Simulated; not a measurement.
# P2Ni2Y, PBEsol with spin-orbit coupling: a self-consistent calculation at fixed positions

Program: an electronic-structure code (development build), plane waves with its own PAW datasets. The cell matches entry 1538586 of the Crystallography Open Database, at 1.031 times its volume per atom.

## Input

Lengths are in Å, energies in eV and positions fractional. Keys for the starting density, mixing and convergence are left out.

```yaml
crystal:
  lattice:
    - [0.0, 3.898895, 0.0]
    - [3.898895, 0.0, 0.0]
    - [1.949447, 1.949447, -4.714238]
  atoms:
    - { symbol: P, position: [0.375, 0.375, 0.25] }
    - { symbol: P, position: [0.625, 0.625, 0.75] }
    - { symbol: Ni, position: [0.75, 0.25, 0.5], spin: 2, spin_axis: [0.35696, 0.35696, -0.86322] }
    - { symbol: Ni, position: [0.25, 0.75, 0.5], spin: 2, spin_axis: [0.35696, 0.35696, -0.86322] }
    - { symbol: "Y", position: [0.0, 0.0, 0.0] }
kpoints:
  mp_grid: { grid: [5, 5, 4], shift: [0.5, 0.5, 0.5] }
magnetization:
  noncollinear: true
  spin_orbit: true
scf:
  occupations: { method: fermi_dirac }
hamiltonian:
  pseudopotentials: { kind: paw_fr }
  xc: pbesol
basis:
  ecutwfc: 420
```

## Result

- Free energy: -16891.9983 eV per cell, -3378.3997 eV per atom (its zero depends on the PAW datasets)
- Energy extrapolated to zero smearing: -16891.9733 eV per cell
- Valence electrons: 57
- k-points at the start of the run: 30
- Spin: spinor wavefunctions, with every site's spin moment under 0.01 μB

Electrons near each atom are the smooth valence density's integral over a sphere (radii in Å: P 1.39, Ni 1.38, Y 1.40). The spheres may overlap, only waves up to 11 Å⁻¹ are summed, and the values aren't ionic charges.

| Atom | Electrons |
|---|---|
| P 1 | 4.96 |
| P 2 | 4.96 |
| Ni 3 | 18.17 |
| Ni 4 | 18.17 |
| Y 5 | 8.95 |

Long-wave Fourier components of the smooth valence density, as its integral over the cell times exp(-iG·r), in electrons:

| h k l | d, Å | Re | Im |
|---|---|---|---|
| 0 0 1 | 4.714 | -24.1 | 0.00 |
| 0 1 0 | 3.603 | 2.90 | 0.00 |
| 1 0 0 | 3.603 | 2.90 | 0.00 |
| 0 1 1 | 3.603 | 2.90 | 0.00 |
| 1 0 1 | 3.603 | 2.90 | 0.00 |
| 1 -1 0 | 2.757 | -18.6 | 0.00 |
| 1 1 1 | 2.757 | -18.6 | 0.00 |
| 0 1 -1 | 2.447 | 5.38 | 0.00 |
| 1 0 -1 | 2.447 | 5.38 | 0.00 |
| 0 1 2 | 2.447 | 5.38 | 0.00 |
| 1 0 2 | 2.447 | 5.38 | 0.00 |
| 1 1 0 | 2.380 | 27.7 | 0.00 |
| 1 -1 1 | 2.380 | 27.7 | 0.00 |
| 1 -1 -1 | 2.380 | 27.7 | 0.00 |

This state isn't known to be the ground state.
